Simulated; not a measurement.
# Tl6U2, PBE: a self-consistent calculation at fixed positions

Program: an electronic-structure code (development build), plane waves with its own PAW datasets. The cell matches entry 1540128 of the Crystallography Open Database, at 1.023 times its volume per atom.

## Input

Lengths are in Å, energies in eV and positions fractional. Keys for the starting density, mixing and convergence are left out.

```yaml
crystal:
  lattice:
    - [4.7108223, 4.7108223, 0.0]
    - [0.0, 4.7108223, 4.7108223]
    - [4.7108223, 0.0, 4.7108223]
  atoms:
    - { symbol: Tl, position: [0.0, 0.5, 0.0], spin: 0.0 }
    - { symbol: Tl, position: [0.5, 0.0, 0.5], spin: 0.0 }
    - { symbol: Tl, position: [0.0, 0.0, 0.5], spin: 0.0 }
    - { symbol: Tl, position: [0.5, 0.5, 0.0], spin: 0.0 }
    - { symbol: Tl, position: [0.0, 0.5, 0.5], spin: 0.0 }
    - { symbol: Tl, position: [0.5, 0.0, 0.0], spin: 0.0 }
    - { symbol: U, position: [0.0, 0.0, 0.0], spin: 2.0 }
    - { symbol: U, position: [0.5, 0.5, 0.5], spin: -2.0 }
kpoints:
  mp_grid: { grid: [4, 4, 4], shift: [0.0, 0.0, 0.0] }
magnetization:
  spin_polarized: true
scf:
  occupations: { method: gaussian, width: 0.0529 }
hamiltonian:
  pseudopotentials: { kind: paw }
  xc: pbe
basis:
  ecutwfc: 420
```

## Result

- Free energy: -96844.2559 eV per cell, -12105.5320 eV per atom (its zero depends on the PAW datasets)
- Energy extrapolated to zero smearing: -96844.2462 eV per cell
- Valence electrons: 106
- k-points at the start of the run: 36 (the crystal's symmetry wasn't imposed)
- Spin: collinear
- Total spin moment of the cell: about 0.0 μB

Electrons near each atom are the smooth valence density's integral over a sphere (radii in Å: Tl 1.40, U 1.40). The spheres may overlap, only waves up to 11 Å⁻¹ are summed, and the values aren't ionic charges. The spin moments are the program's own, from other spheres that don't overlap.

| Atom | Electrons | Spin moment, μB |
|---|---|---|
| Tl 1 | 11.37 | 0.00 |
| Tl 2 | 11.37 | 0.00 |
| Tl 3 | 11.37 | 0.00 |
| Tl 4 | 11.37 | 0.00 |
| Tl 5 | 11.37 | 0.00 |
| Tl 6 | 11.37 | 0.00 |
| U 7 | 10.86 | 2.62 |
| U 8 | 10.86 | -2.62 |

Long-wave Fourier components of the smooth valence density, as the integral over the cell of the density times exp(-iG·r), in electrons:

| h k l | d, Å | Re | Im |
|---|---|---|---|
| 0 1 1 | 4.711 | -1.06 | 0.00 |
| 1 0 1 | 4.711 | -1.06 | 0.00 |
| 1 1 0 | 4.711 | -1.06 | 0.00 |
| 0 1 -1 | 3.331 | -2.71 | 0.00 |
| 1 0 -1 | 3.331 | -2.71 | 0.00 |
| 1 1 2 | 3.331 | -2.71 | 0.00 |
| 1 -1 0 | 3.331 | -2.71 | 0.00 |
| 1 2 1 | 3.331 | -2.71 | 0.00 |
| 2 1 1 | 3.331 | -2.71 | 0.00 |
| 0 0 2 | 2.720 | 46.0 | 0.00 |
| 0 2 0 | 2.720 | 46.0 | 0.00 |
| 2 0 0 | 2.720 | 46.0 | 0.00 |
| 2 2 2 | 2.720 | 46.0 | 0.00 |
| 0 2 2 | 2.355 | 36.9 | 0.00 |

This state isn't known to be the ground state. An open f shell has many self-consistent states, and a run often ends in a higher one.
